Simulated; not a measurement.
# O6Cd2, PBE: a self-consistent calculation at fixed positions

Program: an electronic-structure code (development build), plane waves with its own PAW datasets. The cell is a known structure type with other elements put in, at an estimated volume. It was generated, and needn't be a real material.

## Input

Lengths are in Å, energies in eV and positions fractional. Keys for the starting density, mixing and convergence are left out.

```yaml
crystal:
  lattice:
    - [0.0, 0.0, 5.504459]
    - [4.43219, -3.138508, 2.75223]
    - [4.43219, 3.138508, -2.75223]
  atoms:
    - { symbol: O, position: [0.5, 0.0, 0.5] }
    - { symbol: O, position: [0.0, 0.0, 0.5] }
    - { symbol: O, position: [0.5, 0.5, 0.0] }
    - { symbol: O, position: [0.0, 0.5, 0.0] }
    - { symbol: Cd, position: [0.5, 0.0, 0.0] }
    - { symbol: O, position: [0.5, 0.5, 0.5] }
    - { symbol: O, position: [0.0, 0.5, 0.5] }
    - { symbol: Cd, position: [0.0, 0.0, 0.0] }
kpoints:
  mp_grid: { grid: [4, 4, 4], shift: [0.0, 0.5, 0.5] }
magnetization:
  spin_polarized: false
scf:
  occupations: { method: fermi_dirac }
  lower_state_search: "off"
hamiltonian:
  pseudopotentials: { kind: paw }
  xc: pbe
basis:
  ecutwfc: 420
```

## Result

- Free energy: -19883.2861 eV per cell, -2485.4108 eV per atom (its zero depends on the PAW datasets)
- Energy extrapolated to zero smearing: -19882.9831 eV per cell
- Valence electrons: 76
- k-points at the start of the run: 17
- Spin: not polarised

Electrons near each atom are the smooth valence density's integral over a sphere (radii in Å: O 0.95, Cd 1.40). The spheres may overlap, only waves up to 11 Å⁻¹ are summed, and the values aren't ionic charges.

| Atom | Electrons |
|---|---|
| O 1 | 5.11 |
| O 2 | 5.11 |
| O 3 | 5.11 |
| O 4 | 5.11 |
| Cd 5 | 18.34 |
| O 6 | 5.05 |
| O 7 | 5.05 |
| Cd 8 | 18.34 |

Long-wave Fourier components of the smooth valence density, as its integral over the cell times exp(-iG·r), in electrons:

| h k l | d, Å | Re | Im |
|---|---|---|---|
| 0 1 0 | 5.123 | 23.0 | 0.00 |
| 0 0 1 | 5.123 | 23.0 | 0.00 |
| 0 1 1 | 4.432 | 21.8 | 0.00 |
| 0 1 -1 | 3.139 | 18.7 | 0.00 |
| 2 1 -1 | 2.752 | 17.0 | 0.00 |
| 0 2 1 | 2.673 | 17.0 | 0.00 |
| 0 1 2 | 2.673 | 17.0 | 0.00 |
| 0 2 0 | 2.561 | 46.3 | 0.00 |
| 0 0 2 | 2.561 | 46.3 | 0.00 |
| 2 0 -1 | 2.425 | 15.6 | 0.00 |
| 2 1 0 | 2.425 | 15.6 | 0.00 |
| 2 1 -2 | 2.425 | 15.6 | 0.00 |
| 2 2 -1 | 2.425 | 15.6 | 0.00 |
| 2 0 -2 | 2.338 | 42.7 | 0.00 |

This state isn't known to be the ground state.
